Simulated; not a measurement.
# K4HgP2, r2SCAN: a self-consistent calculation at fixed positions

Program: an electronic-structure code (development build), plane waves with its own PAW datasets. The cell is strained, with displaced atoms. It was generated, and needn't be a real material.

## Input

Lengths are in Å, energies in eV and positions fractional. Keys for the starting density, mixing and convergence are left out.

```yaml
crystal:
  lattice:
    - [2.843621, 4.831959, 0.030755]
    - [-2.758813, 4.782995, 0.123378]
    - [-0.175138, -3.063874, 9.227583]
  atoms:
    - { symbol: K, position: [0.381592, 0.373912, 0.160426] }
    - { symbol: K, position: [0.607783, 0.566668, 0.827109] }
    - { symbol: Hg, position: [0.008791, 0.032678, 0.999107] }
    - { symbol: P, position: [0.09917, 0.092239, 0.275967] }
    - { symbol: P, position: [0.938272, 0.888049, 0.744535] }
    - { symbol: K, position: [0.1925, 0.211968, 0.62236] }
    - { symbol: K, position: [0.800959, 0.776419, 0.374604] }
kpoints:
  mp_grid: { grid: [4, 4, 2], shift: [0.5, 0.5, 0.0] }
magnetization:
  spin_polarized: false
scf:
  occupations: { method: fermi_dirac }
  lower_state_search: "off"
hamiltonian:
  pseudopotentials: { kind: paw }
  xc: r2scan
basis:
  ecutwfc: 500
```

## Result

- Free energy: -21519.2309 eV per cell, -3074.1758 eV per atom (its zero depends on the PAW datasets)
- Energy extrapolated to zero smearing: -21519.2306 eV per cell
- Valence electrons: 66
- k-points at the start of the run: 16
- Spin: not polarised

Electrons near each atom are the smooth valence density's integral over a sphere (radii in Å: K 1.40, Hg 1.40, P 1.39). The spheres may overlap, only waves up to 11 Å⁻¹ are summed, and the values aren't ionic charges.

| Atom | Electrons |
|---|---|
| K 1 | 7.84 |
| K 2 | 7.85 |
| Hg 3 | 18.69 |
| P 4 | 4.31 |
| P 5 | 4.41 |
| K 6 | 7.84 |
| K 7 | 7.84 |

Long-wave Fourier components of the smooth valence density, as its integral over the cell times exp(-iG·r), in electrons:

| h k l | d, Å | Re | Im |
|---|---|---|---|
| 0 0 1 | 9.272 | 14.5 | 0.34 |
| 1 0 0 | 4.794 | 16.9 | -1.91 |
| 0 1 0 | 4.765 | 13.6 | -4.99 |
| 1 1 -1 | 4.710 | 15.8 | -5.82 |
| 0 0 2 | 4.636 | 2.48 | 0.61 |
| 1 0 -1 | 4.620 | 9.34 | -1.28 |
| 1 1 0 | 4.587 | 10.3 | -4.22 |
| 0 1 -1 | 4.477 | 9.16 | -3.05 |
| 0 1 1 | 4.034 | 6.51 | -5.20 |
| 1 0 1 | 3.970 | 5.30 | -0.82 |
| 1 1 -2 | 3.896 | 5.46 | -5.64 |
| 1 1 1 | 3.695 | 31.5 | 0.61 |
| 1 0 -2 | 3.690 | 31.7 | -1.50 |
| 0 1 -2 | 3.558 | 31.1 | -2.58 |

This state isn't known to be the ground state.
